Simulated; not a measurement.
# S4Ta2, PBE: a self-consistent calculation at fixed positions

Program: an electronic-structure code (development build), plane waves with its own PAW datasets. The cell is strained, with displaced atoms. It was generated, and needn't be a real material.

## Input

Lengths are in Å, energies in eV and positions fractional. Keys for the starting density, mixing and convergence are left out.

```yaml
crystal:
  lattice:
    - [0.01132, -1.720324, 2.823987]
    - [1.730502, -4.707535, -2.824936]
    - [6.391385, -0.009078, 0.01992]
  atoms:
    - { symbol: S, position: [0.009145, 0.742804, 0.7675] }
    - { symbol: S, position: [0.478957, 0.260089, 0.726948] }
    - { symbol: S, position: [0.040372, 0.254432, 0.268612] }
    - { symbol: S, position: [0.512481, 0.731326, 0.226546] }
    - { symbol: Ta, position: [0.088909, 0.002374, 0.002607] }
    - { symbol: Ta, position: [0.563686, 0.507285, 0.007606] }
kpoints:
  mp_grid: { grid: [5, 4, 3], shift: [0.5, 0.5, 0.0] }
magnetization:
  spin_polarized: false
scf:
  occupations: { method: fermi_dirac }
  lower_state_search: "off"
hamiltonian:
  pseudopotentials: { kind: paw }
  xc: pbe
basis:
  ecutwfc: 420
```

## Result

- Free energy: -23477.4806 eV per cell, -3912.9134 eV per atom (its zero depends on the PAW datasets)
- Energy extrapolated to zero smearing: -23477.4225 eV per cell
- Valence electrons: 50
- k-points at the start of the run: 30
- Spin: not polarised

Electrons near each atom are the smooth valence density's integral over a sphere (radii in Å: S 1.32, Ta 1.40). The spheres may overlap, only waves up to 11 Å⁻¹ are summed, and the values aren't ionic charges.

| Atom | Electrons |
|---|---|
| S 1 | 5.62 |
| S 2 | 5.39 |
| S 3 | 5.44 |
| S 4 | 5.79 |
| Ta 5 | 11.43 |
| Ta 6 | 11.65 |

Long-wave Fourier components of the smooth valence density, as its integral over the cell times exp(-iG·r), in electrons:

| h k l | d, Å | Re | Im |
|---|---|---|---|
| 0 0 1 | 6.096 | 21.4 | -0.67 |
| 0 1 0 | 5.491 | -1.18 | 0.29 |
| 0 1 1 | 4.872 | -0.13 | 3.05 |
| 0 1 -1 | 3.580 | 0.00 | 1.63 |
| 1 0 0 | 3.307 | -0.64 | -2.14 |
| 0 1 2 | 3.087 | 0.77 | 0.88 |
| 0 0 2 | 3.048 | 2.84 | -1.20 |
| 1 0 1 | 2.913 | -0.40 | -0.47 |
| 1 0 -1 | 2.901 | -0.64 | -1.10 |
| 0 2 1 | 2.843 | 11.7 | -1.37 |
| 1 1 0 | 2.840 | 9.92 | -5.97 |
| 1 -1 0 | 2.826 | 12.1 | -5.35 |
| 1 1 1 | 2.747 | 1.34 | -5.89 |
| 0 2 0 | 2.745 | 2.86 | -1.07 |

This state isn't known to be the ground state.
